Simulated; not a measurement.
# Sr4Cr2N6, r2SCAN: a self-consistent calculation at fixed positions

Program: an electronic-structure code (development build), plane waves with its own PAW datasets. The cell is a slab in vacuum. It was generated, and needn't be a real material.

## Input

Lengths are in Å, energies in eV and positions fractional. Keys for the starting density, mixing and convergence are left out.

```yaml
crystal:
  lattice:
    - [6.212492, 0.0, 0.0]
    - [-0.373206, 6.632595, 0.0]
    - [0.0, 0.0, 15.042532]
  atoms:
    - { symbol: Sr, position: [0.813174, 0.979525, 0.171083] }
    - { symbol: Sr, position: [0.61183, 0.427617, 0.226984] }
    - { symbol: Sr, position: [0.280436, 0.939839, 0.277616] }
    - { symbol: Sr, position: [0.141258, 0.44408, 0.116444] }
    - { symbol: Cr, position: [0.530198, 0.210934, 0.022607] }
    - { symbol: Cr, position: [0.335554, 0.885624, 0.072945] }
    - { symbol: "N", position: [0.790486, 0.275741, 0.041464] }
    - { symbol: "N", position: [0.058491, 0.805738, 0.053858] }
    - { symbol: "N", position: [0.023181, 0.272969, 0.261401] }
    - { symbol: "N", position: [0.388659, 0.139337, 0.127689] }
    - { symbol: "N", position: [0.950784, 0.68699, 0.273432] }
    - { symbol: "N", position: [0.47529, 0.716489, 0.130514] }
kpoints:
  mp_grid: { grid: [3, 3, 1], shift: [0.5, 0.5, 0.0] }
magnetization:
  spin_polarized: false
scf:
  occupations: { method: fermi_dirac, width: 0.1217 }
  lower_state_search: "off"
hamiltonian:
  pseudopotentials: { kind: paw }
  xc: r2scan
basis:
  ecutwfc: 500
```

## Result

- Free energy: -23291.5369 eV per cell, -1940.9614 eV per atom (its zero depends on the PAW datasets)
- Energy extrapolated to zero smearing: -23291.3514 eV per cell
- Valence electrons: 98
- k-points at the start of the run: 5
- Spin: not polarised

Electrons near each atom are the smooth valence density's integral over a sphere (radii in Å: Sr 1.40, Cr 1.40, N 1.02). The spheres may overlap, only waves up to 11 Å⁻¹ are summed, and the values aren't ionic charges.

| Atom | Electrons |
|---|---|
| Sr 1 | 8.08 |
| Sr 2 | 8.02 |
| Sr 3 | 8.04 |
| Sr 4 | 8.11 |
| Cr 5 | 14.19 |
| Cr 6 | 14.71 |
| N 7 | 4.81 |
| N 8 | 4.68 |
| N 9 | 4.45 |
| N 10 | 4.92 |
| N 11 | 4.43 |
| N 12 | 4.89 |

Long-wave Fourier components of the smooth valence density, as its integral over the cell times exp(-iG·r), in electrons:

| h k l | d, Å | Re | Im |
|---|---|---|---|
| 0 0 1 | 15.043 | 52.6 | -61.7 |
| 0 0 2 | 7.521 | -1.62 | -42.0 |
| 0 1 0 | 6.633 | 13.6 | -5.52 |
| 1 0 0 | 6.203 | -10.8 | -9.73 |
| 0 1 1 | 6.069 | 11.1 | -12.6 |
| 0 1 -1 | 6.069 | 9.01 | -0.99 |
| 1 0 1 | 5.734 | -20.5 | -5.55 |
| 1 0 -1 | 5.734 | -8.71 | -6.70 |
| 0 0 3 | 5.014 | 3.72 | -13.3 |
| 0 1 2 | 4.975 | 6.65 | -12.8 |
| 0 1 -2 | 4.975 | 6.21 | -0.34 |
| 1 0 2 | 4.785 | -19.8 | 5.68 |
| 1 0 -2 | 4.785 | -6.59 | -13.2 |
| 1 -1 0 | 4.663 | -20.1 | -17.4 |

This state isn't known to be the ground state.
